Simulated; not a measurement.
# GaTiFe2, a composed functional: a self-consistent calculation at fixed positions

Program: an electronic-structure code (development build), plane waves with its own PAW datasets. The cell matches entry 1524873 of the Crystallography Open Database, at 0.995 times its volume per atom.

## Input

Lengths are in Å, energies in eV and positions fractional. Keys for the starting density, mixing and convergence are left out.

```yaml
crystal:
  lattice:
    - [0.0, 2.921769, 2.921769]
    - [2.921769, 0.0, 2.921769]
    - [2.921769, 2.921769, 0.0]
  atoms:
    - { symbol: Ga, position: [0.0, 0.0, 0.0] }
    - { symbol: Ti, position: [0.5, 0.5, 0.5] }
    - { symbol: Fe, position: [0.25, 0.25, 0.25] }
    - { symbol: Fe, position: [0.75, 0.75, 0.75] }
kpoints:
  mp_grid: { grid: [5, 5, 5], shift: [0.0, 0.0, 0.0] }
magnetization:
  spin_polarized: false
scf:
  occupations: { method: fermi_dirac }
  lower_state_search: "off"
hamiltonian:
  pseudopotentials: { kind: paw }
  xc: { exchange: r2scan, correlation: pbesol }
basis:
  ecutwfc: 500
```

## Result

- Free energy: -15283.5438 eV per cell, -3820.8860 eV per atom (its zero depends on the PAW datasets)
- Energy extrapolated to zero smearing: -15283.4742 eV per cell
- Valence electrons: 57
- k-points at the start of the run: 10
- Spin: not polarised

Electrons near each atom are the smooth valence density's integral over a sphere (radii in Å: Ga 1.40, Ti 1.40, Fe 1.40). The spheres may overlap, only waves up to 11 Å⁻¹ are summed, and the values aren't ionic charges.

| Atom | Electrons |
|---|---|
| Ga 1 | 12.61 |
| Ti 2 | 11.33 |
| Fe 3 | 16.12 |
| Fe 4 | 16.12 |

Long-wave Fourier components of the smooth valence density, as the integral over the cell of the density times exp(-iG·r), in electrons:

| h k l | d, Å | Re | Im |
|---|---|---|---|
| 0 0 1 | 3.374 | 1.72 | 0.00 |
| 0 1 0 | 3.374 | 1.72 | 0.00 |
| 1 0 0 | 3.374 | 1.72 | 0.00 |
| 1 1 1 | 3.374 | 1.72 | 0.00 |
| 0 1 1 | 2.922 | -6.52 | 0.00 |
| 1 0 1 | 2.922 | -6.52 | 0.00 |
| 1 1 0 | 2.922 | -6.52 | 0.00 |
| 0 1 -1 | 2.066 | 29.4 | 0.00 |
| 1 0 -1 | 2.066 | 29.4 | 0.00 |
| 1 1 2 | 2.066 | 29.4 | 0.00 |
| 1 2 1 | 2.066 | 29.4 | 0.00 |
| 1 -1 0 | 2.066 | 29.4 | 0.00 |
| 2 1 1 | 2.066 | 29.4 | 0.00 |
| 0 1 2 | 1.762 | 2.26 | 0.00 |

This state isn't known to be the ground state. Spin polarisation was switched off, and a magnetic state may lie much lower.
